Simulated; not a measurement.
# Pb3Hf, PBE: a self-consistent calculation at fixed positions

Program: an electronic-structure code (development build), plane waves with its own PAW datasets. The cell is a known structure type with other elements put in, then strained and with its atoms displaced. It was generated, and needn't be a real material.

## Input

Lengths are in Å, energies in eV and positions fractional. Keys for the starting density, mixing and convergence are left out.

```yaml
crystal:
  lattice:
    - [4.733384, -0.019689, 0.000679]
    - [-0.019689, 4.684874, 0.00191]
    - [0.000679, 0.00191, 4.72339]
  atoms:
    - { symbol: Pb, position: [0.975442, 0.493606, 0.530922] }
    - { symbol: Pb, position: [0.500266, 0.997844, 0.50826] }
    - { symbol: Pb, position: [0.498239, 0.52022, 0.023732] }
    - { symbol: Hf, position: [0.990671, 0.989904, 0.975777] }
kpoints:
  mp_grid: { grid: [4, 4, 4], shift: [0.0, 0.0, 0.5] }
magnetization:
  spin_polarized: false
scf:
  occupations: { method: fermi_dirac }
  lower_state_search: "off"
hamiltonian:
  pseudopotentials: { kind: paw }
  xc: pbe
basis:
  ecutwfc: 420
```

## Result

- Free energy: -51439.3621 eV per cell, -12859.8405 eV per atom (its zero depends on the PAW datasets)
- Energy extrapolated to zero smearing: -51439.3056 eV per cell
- Valence electrons: 68
- k-points at the start of the run: 32
- Spin: not polarised

Electrons near each atom are the smooth valence density's integral over a sphere (radii in Å: Pb 1.40, Hf 1.40). The spheres may overlap, only waves up to 11 Å⁻¹ are summed, and the values aren't ionic charges.

| Atom | Electrons |
|---|---|
| Pb 1 | 12.11 |
| Pb 2 | 12.10 |
| Pb 3 | 12.11 |
| Hf 4 | 23.75 |

Long-wave Fourier components of the smooth valence density, as its integral over the cell times exp(-iG·r), in electrons:

| h k l | d, Å | Re | Im |
|---|---|---|---|
| 1 0 0 | 4.733 | 10.8 | 2.79 |
| 0 0 1 | 4.723 | 10.9 | 4.32 |
| 0 1 0 | 4.685 | 11.0 | 2.43 |
| 1 0 1 | 3.344 | 9.75 | 4.95 |
| 1 -1 0 | 3.344 | 10.1 | 0.23 |
| 1 0 -1 | 3.343 | 10.6 | -5.51 |
| 0 1 1 | 3.328 | 9.87 | 5.30 |
| 0 1 -1 | 3.325 | 9.79 | -0.46 |
| 1 1 0 | 3.316 | 10.0 | -0.38 |
| 1 -1 -1 | 2.729 | 35.5 | 1.63 |
| 1 -1 1 | 2.729 | 36.1 | 1.34 |
| 1 1 1 | 2.715 | 35.3 | 2.40 |
| 1 1 -1 | 2.713 | 35.6 | 2.68 |
| 2 0 0 | 2.367 | 30.7 | 3.49 |

This state isn't known to be the ground state.
